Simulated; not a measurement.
# Ge2Fe2Dy, r2SCAN: a self-consistent calculation at fixed positions

Program: an electronic-structure code (development build), plane waves with its own PAW datasets. The cell matches entry 1525172 of the Crystallography Open Database, at 1.039 times its volume per atom.

## Input

Lengths are in Å, energies in eV and positions fractional. Keys for the starting density, mixing and convergence are left out.

```yaml
crystal:
  lattice:
    - [-2.00363714, 2.00363714, 5.29087807]
    - [2.00363714, -2.00363714, 5.29087807]
    - [2.00363714, 2.00363714, -5.29087807]
  atoms:
    - { symbol: Ge, position: [0.38, 0.38, 0.0] }
    - { symbol: Ge, position: [0.62, 0.62, 0.0] }
    - { symbol: Fe, position: [0.75, 0.25, 0.5] }
    - { symbol: Fe, position: [0.25, 0.75, 0.5] }
    - { symbol: Dy, position: [0.0, 0.0, 0.0] }
kpoints:
  mp_grid: { grid: [5, 5, 6], shift: [0.0, 0.0, 0.5] }
magnetization:
  spin_polarized: true
scf:
  occupations: { method: fermi_dirac }
hamiltonian:
  pseudopotentials: { kind: paw }
  xc: r2scan
basis:
  ecutwfc: 500
```

## Result

- Free energy: -28198.0013 eV per cell, -5639.6003 eV per atom (its zero depends on the PAW datasets)
- Energy extrapolated to zero smearing: -28197.9385 eV per cell
- Valence electrons: 80
- k-points at the start of the run: 75 (the crystal's symmetry wasn't imposed)
- Spin: collinear
- Total spin moment of the cell: about 10.0 μB

Electrons near each atom are the smooth valence density's integral over a sphere (radii in Å: Ge 1.40, Fe 1.40, Dy 1.40). The spheres may overlap, only waves up to 11 Å⁻¹ are summed, and the values aren't ionic charges. The spin moments are the program's own, from other spheres that don't overlap.

| Atom | Electrons | Spin moment, μB |
|---|---|---|
| Ge 1 | 13.39 | -0.07 |
| Ge 2 | 13.39 | -0.07 |
| Fe 3 | 15.72 | 2.72 |
| Fe 4 | 15.72 | 2.72 |
| Dy 5 | 17.77 | 4.79 |

Long-wave Fourier components of the smooth valence density, as its integral over the cell times exp(-iG·r), in electrons:

| h k l | d, Å | Re | Im |
|---|---|---|---|
| 1 1 -1 | 5.291 | -10.2 | 0.00 |
| 1 0 -1 | 3.748 | -1.42 | 0.00 |
| 0 1 0 | 3.748 | -1.42 | 0.00 |
| 0 1 -1 | 3.748 | -1.42 | 0.00 |
| 1 0 0 | 3.748 | -1.42 | 0.00 |
| 0 0 1 | 2.834 | 8.70 | 0.00 |
| 1 -1 0 | 2.834 | 8.69 | 0.00 |
| 2 1 -2 | 2.648 | 22.8 | 0.00 |
| 1 2 -2 | 2.648 | 22.8 | 0.00 |
| 1 2 -1 | 2.648 | 22.8 | 0.00 |
| 2 1 -1 | 2.648 | 22.8 | 0.00 |
| 2 2 -2 | 2.645 | 14.5 | 0.00 |
| 2 0 -1 | 2.498 | 32.1 | 0.00 |
| 0 2 -1 | 2.498 | 32.1 | 0.00 |

This state isn't known to be the ground state. An open f shell has many self-consistent states, and a run often ends in a higher one.
